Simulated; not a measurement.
# Pt2Si2Tm, PBE: a self-consistent calculation at fixed positions

Program: an electronic-structure code (development build), plane waves with its own PAW datasets. The cell is strained, with displaced atoms. It was generated, and needn't be a real material.

## Input

Lengths are in Å, energies in eV and positions fractional. Keys for the starting density, mixing and convergence are left out.

```yaml
crystal:
  lattice:
    - [-0.07881, 4.074492, 0.072636]
    - [4.105718, -0.07881, 0.004706]
    - [2.007822, 1.910922, -4.812637]
  atoms:
    - { symbol: Pt, position: [0.720506, 0.203949, 0.557746] }
    - { symbol: Pt, position: [0.271396, 0.801517, 0.460553] }
    - { symbol: Si, position: [0.418002, 0.323694, 0.275014] }
    - { symbol: Si, position: [0.633231, 0.629276, 0.742546] }
    - { symbol: Tm, position: [0.982315, 0.988154, 0.983005] }
kpoints:
  mp_grid: { grid: [5, 5, 4], shift: [0.0, 0.5, 0.5] }
magnetization:
  spin_polarized: false
scf:
  occupations: { method: fermi_dirac }
  lower_state_search: "off"
hamiltonian:
  pseudopotentials: { kind: paw }
  xc: pbe
basis:
  ecutwfc: 420
```

## Result

- Free energy: -39231.2615 eV per cell, -7846.2523 eV per atom (its zero depends on the PAW datasets)
- Energy extrapolated to zero smearing: -39231.0605 eV per cell
- Valence electrons: 67
- k-points at the start of the run: 50
- Spin: not polarised

Electrons near each atom are the smooth valence density's integral over a sphere (radii in Å: Pt 1.40, Si 1.40, Tm 1.40). The spheres may overlap, only waves up to 11 Å⁻¹ are summed, and the values aren't ionic charges.

| Atom | Electrons |
|---|---|
| Pt 1 | 17.60 |
| Pt 2 | 17.61 |
| Si 3 | 4.71 |
| Si 4 | 4.28 |
| Tm 5 | 20.96 |

Long-wave Fourier components of the smooth valence density, as its integral over the cell times exp(-iG·r), in electrons:

| h k l | d, Å | Re | Im |
|---|---|---|---|
| 0 0 1 | 4.849 | -9.09 | 3.70 |
| 1 0 0 | 3.802 | 10.6 | 2.34 |
| 0 1 0 | 3.784 | 23.6 | 0.88 |
| 0 1 1 | 3.775 | 14.7 | 2.96 |
| 1 0 1 | 3.706 | 11.6 | 4.36 |
| 1 -1 0 | 2.947 | -3.68 | -1.02 |
| 1 1 1 | 2.836 | -3.93 | 5.29 |
| 1 0 -1 | 2.577 | 23.5 | 0.67 |
| 1 -1 -1 | 2.545 | 32.3 | 0.78 |
| 0 1 -1 | 2.543 | 4.66 | -0.63 |
| 0 1 2 | 2.535 | 9.01 | 4.80 |
| 1 -1 1 | 2.493 | 29.3 | 2.00 |
| 1 0 2 | 2.488 | 21.8 | 3.50 |
| 1 1 0 | 2.477 | 29.3 | 2.65 |

This state isn't known to be the ground state.
